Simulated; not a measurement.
# Gd4Br8, PBE: a self-consistent calculation at fixed positions

Program: an electronic-structure code (development build), plane waves with its own PAW datasets. The cell is a known structure type with other elements put in, at an estimated volume. It was generated, and needn't be a real material.

## Input

Lengths are in Å, energies in eV and positions fractional. Keys for the starting density, mixing and convergence are left out.

```yaml
crystal:
  lattice:
    - [6.72223925, 7.02641317, 0.0]
    - [0.0, 7.02641317, 4.43079735]
    - [6.72223925, 0.0, 4.43079735]
  atoms:
    - { symbol: Gd, position: [0.0, 0.0, 0.0] }
    - { symbol: Gd, position: [0.5, 0.5, 0.5] }
    - { symbol: Gd, position: [0.25, 0.25, 0.25] }
    - { symbol: Gd, position: [0.75, 0.75, 0.75] }
    - { symbol: Br, position: [0.30265, 0.03905, 0.96095] }
    - { symbol: Br, position: [0.80265, 0.53905, 0.46095] }
    - { symbol: Br, position: [0.19735, 0.46095, 0.53905] }
    - { symbol: Br, position: [0.69735, 0.96095, 0.03905] }
    - { symbol: Br, position: [0.21095, 0.94735, 0.55265] }
    - { symbol: Br, position: [0.71095, 0.44735, 0.05265] }
    - { symbol: Br, position: [0.28905, 0.55265, 0.94735] }
    - { symbol: Br, position: [0.78905, 0.05265, 0.44735] }
kpoints:
  mp_grid: { grid: [3, 3, 3], shift: [0.5, 0.0, 0.5] }
magnetization:
  spin_polarized: true
scf:
  occupations: { method: fermi_dirac }
hamiltonian:
  pseudopotentials: { kind: paw }
  xc: pbe
basis:
  ecutwfc: 420
```

## Result

- Free energy: -59613.8815 eV per cell, -4967.8235 eV per atom (its zero depends on the PAW datasets)
- Energy extrapolated to zero smearing: -59613.4652 eV per cell
- Valence electrons: 128
- k-points at the start of the run: 8
- Spin: collinear
- Total spin moment of the cell: about 28.3 μB

Electrons near each atom are the smooth valence density's integral over a sphere (radii in Å: Gd 1.40, Br 1.40). The spheres may overlap, only waves up to 11 Å⁻¹ are summed, and the values aren't ionic charges. The spin moments are the program's own, from other spheres that don't overlap.

| Atom | Electrons | Spin moment, μB |
|---|---|---|
| Gd 1 | 15.76 | 6.74 |
| Gd 2 | 15.76 | 6.74 |
| Gd 3 | 15.76 | 6.74 |
| Gd 4 | 15.76 | 6.74 |
| Br 5 | 6.14 | -0.01 |
| Br 6 | 6.14 | -0.01 |
| Br 7 | 6.14 | -0.01 |
| Br 8 | 6.14 | -0.01 |
| Br 9 | 6.14 | -0.01 |
| Br 10 | 6.14 | -0.01 |
| Br 11 | 6.14 | -0.01 |
| Br 12 | 6.14 | -0.01 |

Long-wave Fourier components of the smooth valence density, as its integral over the cell times exp(-iG·r), in electrons:

| h k l | d, Å | Re | Im |
|---|---|---|---|
| 0 1 -1 | 4.857 | 57.9 | 0.00 |
| 2 1 1 | 4.857 | 57.9 | 0.00 |
| 1 0 -1 | 3.748 | 31.8 | 0.00 |
| 1 2 1 | 3.748 | 31.8 | 0.00 |
| 1 1 2 | 3.700 | 46.0 | 0.00 |
| 1 -1 0 | 3.700 | 46.0 | 0.00 |
| 2 2 0 | 3.513 | 35.5 | 0.00 |
| 2 0 2 | 3.361 | 18.6 | 0.00 |
| 0 0 2 | 3.273 | 22.3 | 0.00 |
| 0 2 0 | 3.273 | 22.3 | 0.00 |
| 2 0 0 | 3.273 | -22.3 | 0.00 |
| 2 2 2 | 3.273 | -22.3 | 0.00 |
| 1 2 -1 | 3.114 | -22.5 | 0.00 |
| 3 2 1 | 3.114 | 22.5 | 0.00 |

This state isn't known to be the ground state.
